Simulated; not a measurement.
# VO, PBE: a self-consistent calculation at fixed positions

Program: an electronic-structure code (development build), plane waves with its own PAW datasets. The cell is a known structure type with other elements put in, at an estimated volume. It was generated, and needn't be a real material.

## Input

Lengths are in Å, energies in eV and positions fractional. Keys for the starting density, mixing and convergence are left out.

```yaml
crystal:
  lattice:
    - [0.0, 2.29389702, 2.29389702]
    - [2.29389702, 0.0, 2.29389702]
    - [2.29389702, 2.29389702, 0.0]
  atoms:
    - { symbol: V, position: [0.0, 0.0, 0.0], spin: 3.0 }
    - { symbol: O, position: [0.25, 0.25, 0.25] }
kpoints:
  mp_grid: { grid: [7, 7, 7], shift: [0.0, 0.0, 0.0] }
magnetization:
  spin_polarized: true
scf:
  occupations: { method: fermi_dirac }
hamiltonian:
  pseudopotentials: { kind: paw }
  xc: pbe
basis:
  ecutwfc: 420
```

## Result

- Free energy: -3480.5748 eV per cell, -1740.2874 eV per atom (its zero depends on the PAW datasets)
- Energy extrapolated to zero smearing: -3480.5435 eV per cell
- Valence electrons: 19
- k-points at the start of the run: 20
- Spin: collinear
- Total spin moment of the cell: about 1.9 μB

Electrons near each atom are the smooth valence density's integral over a sphere (radii in Å: V 1.40, O 0.95). The spheres may overlap, only waves up to 11 Å⁻¹ are summed, and the values aren't ionic charges. The spin moments are the program's own, from other spheres that don't overlap.

| Atom | Electrons | Spin moment, μB |
|---|---|---|
| V 1 | 12.63 | 1.41 |
| O 2 | 5.76 | 0.01 |

Long-wave Fourier components of the smooth valence density, as its integral over the cell times exp(-iG·r), in electrons:

| h k l | d, Å | Re | Im |
|---|---|---|---|
| 0 0 1 | 2.649 | 7.61 | -4.06 |
| 0 1 0 | 2.649 | 7.61 | -4.06 |
| 1 0 0 | 2.649 | 7.61 | -4.06 |
| 1 1 1 | 2.649 | 7.61 | 4.06 |
| 0 1 1 | 2.294 | 3.12 | 0.00 |
| 1 0 1 | 2.294 | 3.12 | 0.00 |
| 1 1 0 | 2.294 | 3.12 | 0.00 |
| 0 1 -1 | 1.622 | 6.46 | 0.00 |
| 1 0 -1 | 1.622 | 6.46 | 0.00 |
| 1 1 2 | 1.622 | 6.46 | 0.00 |
| 1 2 1 | 1.622 | 6.46 | 0.00 |
| 1 -1 0 | 1.622 | 6.46 | 0.00 |
| 2 1 1 | 1.622 | 6.46 | 0.00 |
| 0 1 2 | 1.383 | 3.21 | 1.45 |

This state isn't known to be the ground state.
